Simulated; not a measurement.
# Sb2Cd2Br2S4, BLYP: a self-consistent calculation at fixed positions

Program: an electronic-structure code (development build), plane waves with its own PAW datasets. The cell matches entry 4001492 of the Crystallography Open Database, at 1.014 times its volume per atom.

## Input

Lengths are in Å, energies in eV and positions fractional. Keys for the starting density, mixing and convergence are left out.

```yaml
crystal:
  lattice:
    - [6.49892315, 1.97459166, 0.0]
    - [6.49892315, -1.97459166, 0.0]
    - [0.18801569, 0.0, -9.70386976]
  atoms:
    - { symbol: Sb, position: [0.28673, 0.28673, 0.31185] }
    - { symbol: Sb, position: [0.71327, 0.71327, 0.68815] }
    - { symbol: Cd, position: [0.0, 0.0, 0.0] }
    - { symbol: Cd, position: [0.0, 0.0, 0.5] }
    - { symbol: Br, position: [0.36487, 0.36487, 0.92411] }
    - { symbol: Br, position: [0.63513, 0.63513, 0.07589] }
    - { symbol: S, position: [0.35424, 0.35424, 0.54971] }
    - { symbol: S, position: [0.64576, 0.64576, 0.45029] }
    - { symbol: S, position: [0.91539, 0.91539, 0.25877] }
    - { symbol: S, position: [0.08461, 0.08461, 0.74123] }
kpoints:
  mp_grid: { grid: [5, 5, 2], shift: [0.0, 0.0, 0.5] }
magnetization:
  spin_polarized: false
scf:
  occupations: { method: fermi_dirac }
  lower_state_search: "off"
hamiltonian:
  pseudopotentials: { kind: paw }
  xc: blyp
basis:
  ecutwfc: 420
```

## Result

- Free energy: -38763.4307 eV per cell, -3876.3431 eV per atom (its zero depends on the PAW datasets)
- Energy extrapolated to zero smearing: -38763.4306 eV per cell
- Valence electrons: 108
- k-points at the start of the run: 15
- Spin: not polarised

Electrons near each atom are the smooth valence density's integral over a sphere (radii in Å: Sb 1.40, Cd 1.40, Br 1.40, S 1.32). The spheres may overlap, only waves up to 11 Å⁻¹ are summed, and the values aren't ionic charges.

| Atom | Electrons |
|---|---|
| Sb 1 | 12.92 |
| Sb 2 | 12.92 |
| Cd 3 | 18.63 |
| Cd 4 | 18.67 |
| Br 5 | 6.09 |
| Br 6 | 6.09 |
| S 7 | 5.33 |
| S 8 | 5.33 |
| S 9 | 5.33 |
| S 10 | 5.33 |

Long-wave Fourier components of the smooth valence density, as its integral over the cell times exp(-iG·r), in electrons:

| h k l | d, Å | Re | Im |
|---|---|---|---|
| 0 0 1 | 9.704 | -10.3 | 0.00 |
| 1 1 0 | 6.498 | 13.7 | 0.00 |
| 1 1 1 | 5.448 | 19.6 | 0.00 |
| 1 1 -1 | 5.351 | -1.41 | 0.00 |
| 0 0 2 | 4.852 | 21.2 | 0.00 |
| 1 1 2 | 3.924 | 28.8 | 0.00 |
| 1 1 -2 | 3.852 | 48.2 | 0.00 |
| 0 1 0 | 3.779 | 22.3 | 0.00 |
| 1 0 0 | 3.779 | 22.3 | 0.00 |
| 0 1 1 | 3.528 | -9.40 | 0.00 |
| 1 0 1 | 3.528 | -9.40 | 0.00 |
| 0 1 -1 | 3.514 | 11.1 | 0.00 |
| 1 0 -1 | 3.514 | 11.1 | 0.00 |
| 2 2 0 | 3.249 | 24.7 | 0.00 |

This state isn't known to be the ground state.
